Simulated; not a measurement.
# CoMg2B2, PBE: a self-consistent calculation at fixed positions

Program: an electronic-structure code (development build), plane waves with its own PAW datasets. The cell is a known structure type with other elements put in, then strained and with its atoms displaced. It was generated, and needn't be a real material.

## Input

Lengths are in Å, energies in eV and positions fractional. Keys for the starting density, mixing and convergence are left out.

```yaml
crystal:
  lattice:
    - [-0.009533, -0.066261, 3.19369]
    - [3.501371, -2.366529, 1.633825]
    - [3.431245, 2.243044, -1.655054]
  atoms:
    - { symbol: Co, position: [0.034514, 0.965694, 0.996234] }
    - { symbol: Mg, position: [0.48709, 0.713317, 0.672279] }
    - { symbol: Mg, position: [0.488733, 0.275933, 0.276555] }
    - { symbol: B, position: [0.788127, 0.700356, 0.298452] }
    - { symbol: B, position: [0.181865, 0.326635, 0.668026] }
kpoints:
  mp_grid: { grid: [7, 5, 5], shift: [0.0, 0.0, 0.0] }
magnetization:
  spin_polarized: false
scf:
  occupations: { method: fermi_dirac }
  lower_state_search: "off"
hamiltonian:
  pseudopotentials: { kind: paw }
  xc: pbe
basis:
  ecutwfc: 420
```

## Result

- Free energy: -9284.8689 eV per cell, -1856.9738 eV per atom (its zero depends on the PAW datasets)
- Energy extrapolated to zero smearing: -9284.8323 eV per cell
- Valence electrons: 43
- k-points at the start of the run: 88
- Spin: not polarised

Electrons near each atom are the smooth valence density's integral over a sphere (radii in Å: Co 1.39, Mg 1.40, B 1.15). The spheres may overlap, only waves up to 11 Å⁻¹ are summed, and the values aren't ionic charges.

| Atom | Electrons |
|---|---|
| Co 1 | 17.28 |
| Mg 2 | 9.73 |
| Mg 3 | 9.60 |
| B 4 | 3.24 |
| B 5 | 3.06 |

Long-wave Fourier components of the smooth valence density, as its integral over the cell times exp(-iG·r), in electrons:

| h k l | d, Å | Re | Im |
|---|---|---|---|
| 0 1 0 | 3.860 | 9.16 | 3.07 |
| 0 0 1 | 3.736 | 7.43 | -0.67 |
| 0 1 1 | 3.465 | 3.74 | 0.69 |
| 1 0 -1 | 2.907 | 13.9 | -3.34 |
| 1 1 0 | 2.891 | 12.5 | 0.24 |
| 1 1 -1 | 2.664 | -0.45 | 0.28 |
| 1 0 0 | 2.561 | -1.25 | -3.45 |
| 0 1 -1 | 2.269 | 21.6 | 0.69 |
| 1 2 0 | 2.127 | 21.3 | 3.62 |
| 1 0 -2 | 2.097 | 19.3 | -4.96 |
| 0 2 1 | 2.089 | 16.0 | 6.16 |
| 1 -1 -1 | 2.085 | 19.4 | -5.50 |
| 1 1 1 | 2.034 | 19.7 | 2.93 |
| 0 1 2 | 2.030 | 17.0 | 5.41 |

This state isn't known to be the ground state.
